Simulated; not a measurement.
# Zn13Co, a composed functional: a self-consistent calculation at fixed positions

Program: an electronic-structure code (development build), plane waves with its own PAW datasets. The cell is strained, with displaced atoms. It was generated, and needn't be a real material.

## Input

Lengths are in Å, energies in eV and positions fractional. Keys for the starting density, mixing and convergence are left out.

```yaml
crystal:
  lattice:
    - [3.713584, 3.8535, 4.082677]
    - [3.683868, -3.832088, 4.089733]
    - [3.019437, 0.015531, -4.088255]
  atoms:
    - { symbol: Zn, position: [0.380536, 0.777203, 0.371814] }
    - { symbol: Zn, position: [0.215494, 0.636183, 0.692306] }
    - { symbol: Zn, position: [0.63315, 0.215925, 0.667116] }
    - { symbol: Zn, position: [0.788773, 0.366924, 0.315729] }
    - { symbol: Co, position: [0.958093, 0.003564, 0.461548] }
    - { symbol: Zn, position: [0.354222, 0.991061, 0.778233] }
    - { symbol: Zn, position: [0.984421, 0.689386, 0.211328] }
    - { symbol: Zn, position: [0.632602, 0.008765, 0.207992] }
    - { symbol: Zn, position: [0.987719, 0.345329, 0.788104] }
    - { symbol: Zn, position: [0.220053, 0.206471, 0.337265] }
    - { symbol: Zn, position: [0.812517, 0.782152, 0.674134] }
    - { symbol: Zn, position: [0.58915, 0.619652, 0.918266] }
    - { symbol: Zn, position: [0.379462, 0.387959, 0.072687] }
    - { symbol: Zn, position: [0.986291, 0.002871, 0.995192] }
kpoints:
  mp_grid: { grid: [3, 3, 4], shift: [0.0, 0.5, 0.5] }
magnetization:
  spin_polarized: false
scf:
  occupations: { method: fermi_dirac }
  lower_state_search: "off"
hamiltonian:
  pseudopotentials: { kind: paw }
  xc: { exchange: r2scan, correlation: pbe }
basis:
  ecutwfc: 500
```

## Result

- Free energy: -48355.9403 eV per cell, -3453.9957 eV per atom (its zero depends on the PAW datasets)
- Energy extrapolated to zero smearing: -48355.8845 eV per cell
- Valence electrons: 173
- k-points at the start of the run: 18
- Spin: not polarised

Electrons near each atom are the smooth valence density's integral over a sphere (radii in Å: Zn 1.40, Co 1.39). The spheres may overlap, only waves up to 11 Å⁻¹ are summed, and the values aren't ionic charges.

| Atom | Electrons |
|---|---|
| Zn 1 | 11.28 |
| Zn 2 | 11.32 |
| Zn 3 | 11.31 |
| Zn 4 | 11.28 |
| Co 5 | 16.98 |
| Zn 6 | 11.35 |
| Zn 7 | 11.44 |
| Zn 8 | 11.44 |
| Zn 9 | 11.25 |
| Zn 10 | 11.24 |
| Zn 11 | 11.39 |
| Zn 12 | 11.30 |
| Zn 13 | 11.28 |
| Zn 14 | 11.50 |

Long-wave Fourier components of the smooth valence density, as its integral over the cell times exp(-iG·r), in electrons:

| h k l | d, Å | Re | Im |
|---|---|---|---|
| 1 0 0 | 6.278 | 12.6 | 4.64 |
| 0 1 0 | 6.248 | 16.8 | 1.38 |
| 1 1 0 | 5.403 | 12.6 | 5.07 |
| 0 0 1 | 4.982 | -6.90 | -0.54 |
| 0 1 -1 | 4.145 | -9.27 | 4.36 |
| 1 0 -1 | 4.128 | -12.2 | 0.49 |
| 1 1 -1 | 4.087 | -13.6 | 0.70 |
| 1 -1 0 | 3.843 | 6.54 | 3.55 |
| 1 0 1 | 3.710 | -10.8 | -4.26 |
| 0 1 1 | 3.686 | -19.3 | -5.35 |
| 1 1 1 | 3.348 | -2.44 | -0.04 |
| 2 1 0 | 3.268 | 1.86 | 11.0 |
| 1 2 0 | 3.255 | -2.07 | 5.62 |
| 2 0 0 | 3.139 | 8.08 | 15.1 |

This state isn't known to be the ground state.
